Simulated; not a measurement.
# Cs4Au4, r2SCAN: a self-consistent calculation at fixed positions

Program: an electronic-structure code (development build), plane waves with its own PAW datasets. The cell is strained, with displaced atoms. It was generated, and needn't be a real material.

## Input

Lengths are in Å, energies in eV and positions fractional. Keys for the starting density, mixing and convergence are left out.

```yaml
crystal:
  lattice:
    - [4.156311, 4.211077, -4.236982]
    - [-4.190425, 4.188082, 4.179873]
    - [4.204219, -0.045611, 4.239279]
  atoms:
    - { symbol: Cs, position: [0.247752, 0.281479, 0.52836] }
    - { symbol: Cs, position: [0.752334, 0.753161, 0.479598] }
    - { symbol: Cs, position: [0.509643, 0.004474, 0.983899] }
    - { symbol: Cs, position: [0.023741, 0.510504, 0.054089] }
    - { symbol: Au, position: [0.992052, 0.981121, 0.948826] }
    - { symbol: Au, position: [0.483228, 0.463547, 0.016995] }
    - { symbol: Au, position: [0.762333, 0.237106, 0.517496] }
    - { symbol: Au, position: [0.24655, 0.777687, 0.510924] }
kpoints:
  mp_grid: { grid: [3, 3, 3], shift: [0.0, 0.5, 0.5] }
magnetization:
  spin_polarized: false
scf:
  occupations: { method: fermi_dirac, width: 0.0345 }
  lower_state_search: "off"
hamiltonian:
  pseudopotentials: { kind: paw }
  xc: r2scan
basis:
  ecutwfc: 500
```

## Result

- Free energy: -75400.2905 eV per cell, -9425.0363 eV per atom (its zero depends on the PAW datasets)
- Energy extrapolated to zero smearing: -75400.2905 eV per cell
- Valence electrons: 112
- k-points at the start of the run: 14
- Spin: not polarised

Electrons near each atom are the smooth valence density's integral over a sphere (radii in Å: Cs 1.40, Au 1.40). The spheres may overlap, only waves up to 11 Å⁻¹ are summed, and the values aren't ionic charges.

| Atom | Electrons |
|---|---|
| Cs 1 | 6.69 |
| Cs 2 | 6.69 |
| Cs 3 | 6.69 |
| Cs 4 | 6.69 |
| Au 5 | 17.81 |
| Au 6 | 17.82 |
| Au 7 | 17.81 |
| Au 8 | 17.82 |

Long-wave Fourier components of the smooth valence density, as its integral over the cell times exp(-iG·r), in electrons:

| h k l | d, Å | Re | Im |
|---|---|---|---|
| 1 0 0 | 6.865 | 1.93 | -1.62 |
| 0 1 0 | 6.840 | 3.52 | -1.69 |
| 0 0 1 | 5.970 | -1.07 | 5.32 |
| 1 -1 0 | 5.927 | 0.25 | -1.68 |
| 1 0 -1 | 4.544 | -2.90 | -5.62 |
| 0 1 -1 | 4.515 | -4.47 | -10.4 |
| 0 1 1 | 4.481 | -1.64 | 7.22 |
| 1 0 1 | 4.467 | -2.34 | 3.13 |
| 1 -1 -1 | 4.223 | 38.8 | -4.62 |
| 1 1 0 | 4.199 | 38.8 | 7.71 |
| 1 -1 1 | 4.189 | 38.7 | -0.88 |
| 2 -1 0 | 3.580 | -5.05 | 0.70 |
| 1 -2 0 | 3.570 | -8.99 | 1.25 |
| 1 1 -1 | 3.460 | -1.24 | 2.86 |

This state isn't known to be the ground state.
